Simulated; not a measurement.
# BiRb2CoF6, PBE: a self-consistent calculation at fixed positions

Program: an electronic-structure code (development build), plane waves with its own PAW datasets. The cell is a known structure type with other elements put in, at an estimated volume. It was generated, and needn't be a real material.

## Input

Lengths are in Å, energies in eV and positions fractional. Keys for the starting density, mixing and convergence are left out.

```yaml
crystal:
  lattice:
    - [0.0, 4.423857, 4.423857]
    - [4.423857, 0.0, 4.423857]
    - [4.423857, 4.423857, 0.0]
  atoms:
    - { symbol: Bi, position: [0.0, 0.0, 0.0] }
    - { symbol: Rb, position: [0.25, 0.25, 0.25] }
    - { symbol: Rb, position: [0.75, 0.75, 0.75] }
    - { symbol: Co, position: [0.5, 0.5, 0.5] }
    - { symbol: F, position: [0.76, 0.24, 0.24] }
    - { symbol: F, position: [0.24, 0.76, 0.24] }
    - { symbol: F, position: [0.24, 0.76, 0.76] }
    - { symbol: F, position: [0.76, 0.24, 0.76] }
    - { symbol: F, position: [0.24, 0.24, 0.76] }
    - { symbol: F, position: [0.76, 0.76, 0.24] }
kpoints:
  mp_grid: { grid: [4, 4, 4], shift: [0.0, 0.0, 0.0] }
magnetization:
  spin_polarized: false
scf:
  occupations: { method: fermi_dirac }
  lower_state_search: "off"
hamiltonian:
  pseudopotentials: { kind: paw }
  xc: pbe
basis:
  ecutwfc: 420
```

## Result

- Free energy: -28910.0972 eV per cell, -2891.0097 eV per atom (its zero depends on the PAW datasets)
- Energy extrapolated to zero smearing: -28909.9555 eV per cell
- Valence electrons: 92
- k-points at the start of the run: 8
- Spin: not polarised

Electrons near each atom are the smooth valence density's integral over a sphere (radii in Å: Bi 1.40, Rb 1.40, Co 1.39, F 0.96). The spheres may overlap, only waves up to 11 Å⁻¹ are summed, and the values aren't ionic charges.

| Atom | Electrons |
|---|---|
| Bi 1 | 13.07 |
| Rb 2 | 7.45 |
| Rb 3 | 7.45 |
| Co 4 | 15.99 |
| F 5 | 6.72 |
| F 6 | 6.72 |
| F 7 | 6.72 |
| F 8 | 6.72 |
| F 9 | 6.72 |
| F 10 | 6.72 |

Long-wave Fourier components of the smooth valence density, as its integral over the cell times exp(-iG·r), in electrons:

| h k l | d, Å | Re | Im |
|---|---|---|---|
| 0 0 1 | 5.108 | -1.21 | 0.00 |
| 0 1 0 | 5.108 | -1.21 | 0.00 |
| 1 0 0 | 5.108 | -1.21 | 0.00 |
| 1 1 1 | 5.108 | -1.21 | 0.00 |
| 0 1 1 | 4.424 | 26.0 | 0.00 |
| 1 0 1 | 4.424 | 26.0 | 0.00 |
| 1 1 0 | 4.424 | 26.0 | 0.00 |
| 0 1 -1 | 3.128 | 18.8 | 0.00 |
| 1 0 -1 | 3.128 | 18.8 | 0.00 |
| 1 1 2 | 3.128 | 18.8 | 0.00 |
| 1 2 1 | 3.128 | 18.8 | 0.00 |
| 1 -1 0 | 3.128 | 18.8 | 0.00 |
| 2 1 1 | 3.128 | 18.8 | 0.00 |
| 0 1 2 | 2.668 | -5.58 | 0.00 |

This state isn't known to be the ground state.
